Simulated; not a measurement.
# NaZn4As3, PBE: a self-consistent calculation at fixed positions

Program: an electronic-structure code (development build), plane waves with its own PAW datasets. The cell is strained, with displaced atoms. It was generated, and needn't be a real material.

## Input

Lengths are in Å, energies in eV and positions fractional. Keys for the starting density, mixing and convergence are left out.

```yaml
crystal:
  lattice:
    - [2.051947, 3.558693, 0.002128]
    - [-2.068475, 3.568236, -0.008676]
    - [0.033893, -2.385575, 10.81198]
  atoms:
    - { symbol: Na, position: [0.503304, 0.502974, 0.500185] }
    - { symbol: Zn, position: [0.08251, 0.087643, 0.272253] }
    - { symbol: Zn, position: [0.915414, 0.898694, 0.723777] }
    - { symbol: Zn, position: [0.29396, 0.305402, 0.902226] }
    - { symbol: Zn, position: [0.694028, 0.710831, 0.096042] }
    - { symbol: As, position: [0.229258, 0.234428, 0.675678] }
    - { symbol: As, position: [0.783236, 0.769845, 0.322865] }
    - { symbol: As, position: [0.997726, 0.001968, 0.002101] }
kpoints:
  mp_grid: { grid: [5, 5, 2], shift: [0.0, 0.5, 0.0] }
magnetization:
  spin_polarized: false
scf:
  occupations: { method: fermi_dirac }
  lower_state_search: "off"
hamiltonian:
  pseudopotentials: { kind: paw }
  xc: pbe
basis:
  ecutwfc: 420
```

## Result

- Free energy: -29332.9665 eV per cell, -3666.6208 eV per atom (its zero depends on the PAW datasets)
- Energy extrapolated to zero smearing: -29332.9601 eV per cell
- Valence electrons: 102
- k-points at the start of the run: 26
- Spin: not polarised

Electrons near each atom are the smooth valence density's integral over a sphere (radii in Å: Na 1.40, Zn 1.40, As 1.40). The spheres may overlap, only waves up to 11 Å⁻¹ are summed, and the values aren't ionic charges.

| Atom | Electrons |
|---|---|
| Na 1 | 8.30 |
| Zn 2 | 11.35 |
| Zn 3 | 11.36 |
| Zn 4 | 11.27 |
| Zn 5 | 11.30 |
| As 6 | 14.28 |
| As 7 | 14.27 |
| As 8 | 14.24 |

Long-wave Fourier components of the smooth valence density, as its integral over the cell times exp(-iG·r), in electrons:

| h k l | d, Å | Re | Im |
|---|---|---|---|
| 0 0 1 | 10.810 | 8.33 | -0.19 |
| 0 0 2 | 5.405 | -7.66 | -0.92 |
| 0 0 3 | 3.603 | 29.8 | 0.12 |
| 0 1 0 | 3.551 | 16.4 | 0.88 |
| 1 1 -1 | 3.543 | 16.9 | 0.88 |
| 1 0 0 | 3.540 | 18.0 | 0.04 |
| 0 1 -1 | 3.494 | -9.24 | 1.31 |
| 1 1 0 | 3.479 | -10.1 | 1.46 |
| 1 0 -1 | 3.474 | -10.9 | 0.59 |
| 1 1 -2 | 3.264 | 26.9 | -1.41 |
| 0 1 1 | 3.264 | 28.8 | -1.47 |
| 1 0 1 | 3.264 | 28.8 | -0.72 |
| 0 1 -2 | 3.138 | -14.9 | 0.69 |
| 1 1 1 | 3.121 | -15.9 | -1.39 |

This state isn't known to be the ground state.
